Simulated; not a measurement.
# Si4Ba, a composed functional: a self-consistent calculation at fixed positions

Program: an electronic-structure code (development build), plane waves with its own PAW datasets. The cell is a known structure type with other elements put in, at an estimated volume. It was generated, and needn't be a real material.

## Input

Lengths are in Å, energies in eV and positions fractional. Keys for the starting density, mixing and convergence are left out.

```yaml
crystal:
  lattice:
    - [0.0, 4.416378, 0.0]
    - [4.416378, 0.0, 0.0]
    - [2.208189, 2.208189, -5.234764]
  atoms:
    - { symbol: Si, position: [0.75, 0.25, 0.5] }
    - { symbol: Si, position: [0.25, 0.75, 0.5] }
    - { symbol: Si, position: [0.377, 0.377, 0.246] }
    - { symbol: Si, position: [0.623, 0.623, 0.754] }
    - { symbol: Ba, position: [0.0, 0.0, 0.0] }
kpoints:
  mp_grid: { grid: [5, 5, 4], shift: [0.5, 0.5, 0.5] }
magnetization:
  spin_polarized: false
scf:
  occupations: { method: gaussian, width: 0.0191 }
  lower_state_search: "off"
hamiltonian:
  pseudopotentials: { kind: paw }
  xc: { exchange: rpbe, correlation: lyp }
basis:
  ecutwfc: 420
```

## Result

- Free energy: -8511.9727 eV per cell, -1702.3945 eV per atom (its zero depends on the PAW datasets)
- Energy extrapolated to zero smearing: -8511.9718 eV per cell
- Valence electrons: 26
- k-points at the start of the run: 30
- Spin: not polarised

Electrons near each atom are the smooth valence density's integral over a sphere (radii in Å: Si 1.40, Ba 1.40). The spheres may overlap, only waves up to 11 Å⁻¹ are summed, and the values aren't ionic charges.

| Atom | Electrons |
|---|---|
| Si 1 | 3.28 |
| Si 2 | 3.28 |
| Si 3 | 3.38 |
| Si 4 | 3.38 |
| Ba 5 | 7.47 |

Long-wave Fourier components of the smooth valence density, as its integral over the cell times exp(-iG·r), in electrons:

| h k l | d, Å | Re | Im |
|---|---|---|---|
| 0 0 1 | 5.235 | 1.53 | 0.00 |
| 0 1 0 | 4.069 | 2.42 | 0.00 |
| 0 1 1 | 4.069 | 2.42 | 0.00 |
| 1 0 0 | 4.069 | 2.42 | 0.00 |
| 1 0 1 | 4.069 | 2.42 | 0.00 |
| 1 1 1 | 3.123 | 3.66 | 0.00 |
| 1 -1 0 | 3.123 | 3.65 | 0.00 |
| 0 1 2 | 2.738 | 3.96 | 0.00 |
| 0 1 -1 | 2.738 | 3.96 | 0.00 |
| 1 0 2 | 2.738 | 3.96 | 0.00 |
| 1 0 -1 | 2.738 | 3.96 | 0.00 |
| 1 1 0 | 2.682 | 4.20 | 0.00 |
| 1 1 2 | 2.682 | 4.20 | 0.00 |
| 1 -1 1 | 2.682 | 4.20 | 0.00 |

This state isn't known to be the ground state.
